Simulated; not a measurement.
# O4Li2V2, r2SCAN: a self-consistent calculation at fixed positions

Program: an electronic-structure code (development build), plane waves with its own PAW datasets. The cell is a known structure type with other elements put in, at an estimated volume. It was generated, and needn't be a real material.

## Input

Lengths are in Å, energies in eV and positions fractional. Keys for the starting density, mixing and convergence are left out.

```yaml
crystal:
  lattice:
    - [0.0, 2.65822903, 0.0]
    - [5.23280846, -2.65823003, 0.0]
    - [-0.52955462, 1.32911501, -4.94025339]
  atoms:
    - { symbol: O, position: [0.278, 0.3805, 0.205] }
    - { symbol: O, position: [0.278, 0.8805, 0.205] }
    - { symbol: O, position: [0.722, 0.1195, 0.795] }
    - { symbol: O, position: [0.722, 0.6195, 0.795] }
    - { symbol: Li, position: [0.5, 0.25, 0.5] }
    - { symbol: Li, position: [0.5, 0.75, 0.5] }
    - { symbol: V, position: [0.0, 0.0, 0.0] }
    - { symbol: V, position: [0.0, 0.5, 0.0] }
kpoints:
  mp_grid: { grid: [8, 4, 4], shift: [0.0, 0.5, 0.5] }
magnetization:
  spin_polarized: true
scf:
  occupations: { method: fermi_dirac, width: 0.0189 }
hamiltonian:
  pseudopotentials: { kind: paw }
  xc: r2scan
basis:
  ecutwfc: 500
```

## Result

- Free energy: -8526.4196 eV per cell, -1065.8024 eV per atom (its zero depends on the PAW datasets)
- Energy extrapolated to zero smearing: -8526.4196 eV per cell
- Valence electrons: 56
- k-points at the start of the run: 64 (the crystal's symmetry wasn't imposed)
- Spin: collinear
- Total spin moment of the cell: about 0.0 μB

Electrons near each atom are the smooth valence density's integral over a sphere (radii in Å: O 0.95, Li 1.40, V 1.40). The spheres may overlap, only waves up to 11 Å⁻¹ are summed, and the values aren't ionic charges. The spin moments are the program's own, from other spheres that don't overlap.

| Atom | Electrons | Spin moment, μB |
|---|---|---|
| O 1 | 5.92 | 0.02 |
| O 2 | 5.92 | -0.02 |
| O 3 | 5.92 | -0.02 |
| O 4 | 5.92 | 0.02 |
| Li 5 | 3.11 | 0.00 |
| Li 6 | 3.11 | 0.00 |
| V 7 | 14.11 | -1.28 |
| V 8 | 14.11 | 1.28 |

Long-wave Fourier components of the smooth valence density, as the integral over the cell of the density times exp(-iG·r), in electrons:

| h k l | d, Å | Re | Im |
|---|---|---|---|
| 0 0 1 | 4.940 | 22.8 | 0.00 |
| 0 2 0 | 2.602 | 12.6 | 0.00 |
| 0 0 2 | 2.470 | 4.38 | 0.00 |
| 0 2 -1 | 2.410 | 2.92 | 0.00 |
| 1 -2 1 | 2.328 | 7.68 | 0.00 |
| 1 0 0 | 2.328 | 7.68 | 0.00 |
| 1 -2 0 | 2.277 | 2.12 | 0.00 |
| 1 0 1 | 2.277 | 2.12 | 0.00 |
| 0 2 1 | 2.207 | 29.6 | 0.00 |
| 1 -2 2 | 1.968 | 25.1 | 0.00 |
| 1 0 -1 | 1.968 | 25.1 | 0.00 |
| 0 2 -2 | 1.895 | 1.24 | 0.00 |
| 1 -2 -1 | 1.879 | 3.58 | 0.00 |
| 1 0 2 | 1.879 | 3.58 | 0.00 |

This state isn't known to be the ground state.
